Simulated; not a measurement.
# RhBi2, PBE: a self-consistent calculation at fixed positions

Program: an electronic-structure code (development build), plane waves with its own PAW datasets. The cell is a known structure type with other elements put in, then strained and with its atoms displaced. It was generated, and needn't be a real material.

## Input

Lengths are in Å, energies in eV and positions fractional. Keys for the starting density, mixing and convergence are left out.

```yaml
crystal:
  lattice:
    - [-0.00012, 3.347213, 0.000296]
    - [3.345749, -0.00012, 0.002205]
    - [1.668557, 1.672975, -6.464302]
  atoms:
    - { symbol: Rh, position: [0.992458, 0.075178, 0.97533] }
    - { symbol: Bi, position: [0.31667, 0.396311, 0.302681] }
    - { symbol: Bi, position: [0.643488, 0.635673, 0.704427] }
kpoints:
  mp_grid: { grid: [6, 6, 3], shift: [0.5, 0.5, 0.5] }
magnetization:
  spin_polarized: false
scf:
  occupations: { method: fermi_dirac, width: 0.04 }
  lower_state_search: "off"
hamiltonian:
  pseudopotentials: { kind: paw }
  xc: pbe
basis:
  ecutwfc: 420
```

## Result

- Free energy: -31195.8813 eV per cell, -10398.6271 eV per atom (its zero depends on the PAW datasets)
- Energy extrapolated to zero smearing: -31195.8752 eV per cell
- Valence electrons: 47
- k-points at the start of the run: 54
- Spin: not polarised

Electrons near each atom are the smooth valence density's integral over a sphere (radii in Å: Rh 1.40, Bi 1.40). The spheres may overlap, only waves up to 11 Å⁻¹ are summed, and the values aren't ionic charges.

| Atom | Electrons |
|---|---|
| Rh 1 | 16.05 |
| Bi 2 | 12.76 |
| Bi 3 | 12.84 |

Long-wave Fourier components of the smooth valence density, as its integral over the cell times exp(-iG·r), in electrons:

| h k l | d, Å | Re | Im |
|---|---|---|---|
| 0 0 1 | 6.465 | 7.38 | 2.54 |
| 1 0 0 | 3.241 | 2.67 | -0.55 |
| 1 0 1 | 3.240 | 0.05 | 1.14 |
| 0 1 0 | 3.240 | -2.20 | -3.96 |
| 0 1 1 | 3.238 | 3.59 | -2.69 |
| 0 0 2 | 3.233 | -2.98 | 4.11 |
| 0 1 -1 | 2.645 | 19.5 | -6.56 |
| 1 0 -1 | 2.644 | 22.5 | 0.88 |
| 1 0 2 | 2.643 | 21.3 | 4.36 |
| 0 1 2 | 2.641 | 22.7 | -3.47 |
| 1 -1 0 | 2.366 | 18.2 | 6.70 |
| 1 1 1 | 2.366 | 19.7 | -2.23 |
| 1 1 0 | 2.223 | 4.85 | -3.28 |
| 1 -1 1 | 2.223 | 5.64 | 4.78 |

This state isn't known to be the ground state.
